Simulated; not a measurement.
# Br4Zn8N4, PBE: a self-consistent calculation at fixed positions

Program: an electronic-structure code (development build), plane waves with its own PAW datasets. The cell matches entry 4003882 of the Crystallography Open Database, at 1.030 times its volume per atom.

## Input

Lengths are in Å, energies in eV and positions fractional. Keys for the starting density, mixing and convergence are left out.

```yaml
crystal:
  lattice:
    - [6.284203, 0.0, 0.0]
    - [0.0, 7.726479, 0.0]
    - [0.0, 0.0, 6.154923]
  atoms:
    - { symbol: Br, position: [0.41911, 0.37961, 0.37573] }
    - { symbol: Br, position: [0.58089, 0.62039, 0.87573] }
    - { symbol: Br, position: [0.08089, 0.87961, 0.87573] }
    - { symbol: Br, position: [0.91911, 0.12039, 0.37573] }
    - { symbol: Zn, position: [0.63142, 0.68223, 0.344] }
    - { symbol: Zn, position: [0.36858, 0.31777, 0.844] }
    - { symbol: Zn, position: [0.86858, 0.18223, 0.844] }
    - { symbol: Zn, position: [0.13142, 0.81777, 0.344] }
    - { symbol: Zn, position: [0.482, 0.96882, 0.6555] }
    - { symbol: Zn, position: [0.518, 0.03118, 0.1555] }
    - { symbol: Zn, position: [0.018, 0.46882, 0.1555] }
    - { symbol: Zn, position: [0.982, 0.53118, 0.6555] }
    - { symbol: "N", position: [0.432, 0.8735, 0.3745] }
    - { symbol: "N", position: [0.568, 0.1265, 0.8745] }
    - { symbol: "N", position: [0.068, 0.3735, 0.8745] }
    - { symbol: "N", position: [0.932, 0.6265, 0.3745] }
kpoints:
  mp_grid: { grid: [3, 3, 3], shift: [0.0, 0.0, 0.5] }
magnetization:
  spin_polarized: false
scf:
  occupations: { method: cold, width: 0.0245 }
  lower_state_search: "off"
hamiltonian:
  pseudopotentials: { kind: paw }
  xc: pbe
basis:
  ecutwfc: 420
```

## Result

- Free energy: -39226.9424 eV per cell, -2451.6839 eV per atom (its zero depends on the PAW datasets)
- Energy extrapolated to zero smearing: -39226.9424 eV per cell
- Valence electrons: 144
- k-points at the start of the run: 8
- Spin: not polarised

Electrons near each atom are the smooth valence density's integral over a sphere (radii in Å: Br 1.40, Zn 1.40, N 1.02). The spheres may overlap, only waves up to 11 Å⁻¹ are summed, and the values aren't ionic charges.

| Atom | Electrons |
|---|---|
| Br 1 | 6.07 |
| Br 2 | 6.07 |
| Br 3 | 6.07 |
| Br 4 | 6.07 |
| Zn 5 | 11.49 |
| Zn 6 | 11.49 |
| Zn 7 | 11.49 |
| Zn 8 | 11.49 |
| Zn 9 | 11.63 |
| Zn 10 | 11.63 |
| Zn 11 | 11.63 |
| Zn 12 | 11.63 |
| N 13 | 4.93 |
| N 14 | 4.93 |
| N 15 | 4.93 |
| N 16 | 4.93 |

Long-wave Fourier components of the smooth valence density, as its integral over the cell times exp(-iG·r), in electrons:

| h k l | d, Å | Re | Im |
|---|---|---|---|
| 1 1 0 | 4.875 | -26.7 | 0.00 |
| 1 -1 0 | 4.875 | -26.7 | 0.00 |
| 0 1 1 | 4.814 | 23.4 | -24.1 |
| 0 1 -1 | 4.814 | -23.4 | -24.1 |
| 0 2 0 | 3.863 | 10.6 | 0.00 |
| 1 1 1 | 3.822 | -5.30 | 7.86 |
| 1 1 -1 | 3.822 | 5.30 | 7.86 |
| 1 -1 1 | 3.822 | -5.30 | 7.86 |
| 1 -1 -1 | 3.822 | 5.30 | 7.86 |
| 1 2 0 | 3.291 | 33.7 | 0.00 |
| 1 -2 0 | 3.291 | -33.7 | 0.00 |
| 2 0 0 | 3.142 | 46.8 | 0.00 |
| 0 0 2 | 3.078 | -25.5 | 26.4 |
| 2 1 0 | 2.911 | 27.4 | 0.00 |

This state isn't known to be the ground state.
